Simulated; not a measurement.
# Ta4C4, a composed functional: a self-consistent calculation at fixed positions

Program: an electronic-structure code (development build), plane waves with its own PAW datasets. The cell is strained, with displaced atoms. It was generated, and needn't be a real material.

## Input

Lengths are in Å, energies in eV and positions fractional. Keys for the starting density, mixing and convergence are left out.

```yaml
crystal:
  lattice:
    - [-2.178772, 2.240713, 4.632514]
    - [2.330556, -2.270493, 4.723296]
    - [2.257292, 2.258231, 0.030501]
  atoms:
    - { symbol: Ta, position: [0.003784, 9.2e-05, 0.028322] }
    - { symbol: Ta, position: [0.994249, 0.530116, 0.519615] }
    - { symbol: Ta, position: [0.509328, 0.007511, 0.52296] }
    - { symbol: Ta, position: [0.499946, 0.501286, 0.966886] }
    - { symbol: C, position: [0.266081, 0.23775, 0.015558] }
    - { symbol: C, position: [0.227354, 0.723215, 0.490271] }
    - { symbol: C, position: [0.740425, 0.232405, 0.530017] }
    - { symbol: C, position: [0.750582, 0.762119, 0.009246] }
kpoints:
  mp_grid: { grid: [4, 4, 6], shift: [0.0, 0.0, 0.0] }
magnetization:
  spin_polarized: false
scf:
  occupations: { method: tetrahedron }
  lower_state_search: "off"
hamiltonian:
  pseudopotentials: { kind: paw }
  xc: { exchange: rpbe, correlation: none }
basis:
  ecutwfc: 420
```

## Result

- Free energy: -40285.5974 eV per cell, -5035.6997 eV per atom (its zero depends on the PAW datasets)
- Valence electrons: 68
- k-points at the start of the run: 52
- Spin: not polarised

Electrons near each atom are the smooth valence density's integral over a sphere (radii in Å: Ta 1.40, C 1.06). The spheres may overlap, only waves up to 11 Å⁻¹ are summed, and the values aren't ionic charges.

| Atom | Electrons |
|---|---|
| Ta 1 | 11.37 |
| Ta 2 | 11.50 |
| Ta 3 | 11.49 |
| Ta 4 | 11.35 |
| C 5 | 3.97 |
| C 6 | 4.12 |
| C 7 | 4.04 |
| C 8 | 4.07 |

Long-wave Fourier components of the smooth valence density, as its integral over the cell times exp(-iG·r), in electrons:

| h k l | d, Å | Re | Im |
|---|---|---|---|
| 0 1 0 | 5.338 | 0.51 | 1.49 |
| 1 0 0 | 5.201 | -0.04 | 0.76 |
| 1 1 0 | 4.676 | -0.04 | 4.10 |
| 0 0 1 | 3.192 | -0.14 | 2.03 |
| 1 -1 0 | 3.188 | 0.11 | -1.69 |
| 1 2 0 | 2.832 | -1.22 | -1.35 |
| 2 1 0 | 2.770 | 0.53 | -0.37 |
| 0 1 1 | 2.752 | 0.81 | -2.93 |
| 1 0 1 | 2.734 | -1.15 | -3.08 |
| 0 1 -1 | 2.728 | 0.07 | 1.29 |
| 1 0 -1 | 2.708 | 0.35 | 1.74 |
| 0 2 0 | 2.669 | 13.7 | -3.98 |
| 1 1 1 | 2.660 | 13.5 | -3.17 |
| 1 1 -1 | 2.614 | 13.5 | -1.69 |

This state isn't known to be the ground state.
